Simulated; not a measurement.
# Si2Lu2Tb, r2SCAN: a self-consistent calculation at fixed positions

Program: an electronic-structure code (development build), plane waves with its own PAW datasets. The cell is a known structure type with other elements put in, at an estimated volume. It was generated, and needn't be a real material.

## Input

Lengths are in Å, energies in eV and positions fractional. Keys for the starting density, mixing and convergence are left out.

```yaml
crystal:
  lattice:
    - [0.0, 4.438066, 0.0]
    - [4.438066, 0.0, 0.0]
    - [2.219033, 2.219033, -5.220041]
  atoms:
    - { symbol: Si, position: [0.378, 0.378, 0.244] }
    - { symbol: Si, position: [0.622, 0.622, 0.756] }
    - { symbol: Lu, position: [0.75, 0.25, 0.5] }
    - { symbol: Lu, position: [0.25, 0.75, 0.5] }
    - { symbol: Tb, position: [0.0, 0.0, 0.0] }
kpoints:
  mp_grid: { grid: [5, 5, 4], shift: [0.0, 0.0, 0.0] }
magnetization:
  spin_polarized: false
scf:
  occupations: { method: fermi_dirac }
  lower_state_search: standard
hamiltonian:
  pseudopotentials: { kind: paw }
  xc: r2scan
basis:
  ecutwfc: 500
```

## Result

- Free energy: -40717.9164 eV per cell, -8143.5833 eV per atom (its zero depends on the PAW datasets)
- Energy extrapolated to zero smearing: -40717.8286 eV per cell
- Valence electrons: 77
- k-points at the start of the run: 33
- Spin: not polarised

Electrons near each atom are the smooth valence density's integral over a sphere (radii in Å: Si 1.40, Lu 1.40, Tb 1.40). The spheres may overlap, only waves up to 11 Å⁻¹ are summed, and the values aren't ionic charges.

| Atom | Electrons |
|---|---|
| Si 1 | 3.71 |
| Si 2 | 3.71 |
| Lu 3 | 23.32 |
| Lu 4 | 23.32 |
| Tb 5 | 16.76 |

Long-wave Fourier components of the smooth valence density, as its integral over the cell times exp(-iG·r), in electrons:

| h k l | d, Å | Re | Im |
|---|---|---|---|
| 0 0 1 | 5.220 | -27.6 | 0.00 |
| 0 1 0 | 4.084 | 11.0 | 0.00 |
| 0 1 1 | 4.084 | 11.0 | 0.00 |
| 1 0 0 | 4.084 | 11.0 | 0.00 |
| 1 0 1 | 4.084 | 11.0 | 0.00 |
| 1 1 1 | 3.138 | -20.7 | 0.00 |
| 1 -1 0 | 3.138 | -20.7 | 0.00 |
| 0 1 2 | 2.739 | 12.0 | 0.00 |
| 0 1 -1 | 2.739 | 12.0 | 0.00 |
| 1 0 2 | 2.739 | 12.0 | 0.00 |
| 1 0 -1 | 2.739 | 12.0 | 0.00 |
| 1 1 0 | 2.690 | 42.7 | 0.00 |
| 1 1 2 | 2.690 | 42.7 | 0.00 |
| 1 -1 1 | 2.690 | 42.7 | 0.00 |

This state isn't known to be the ground state.
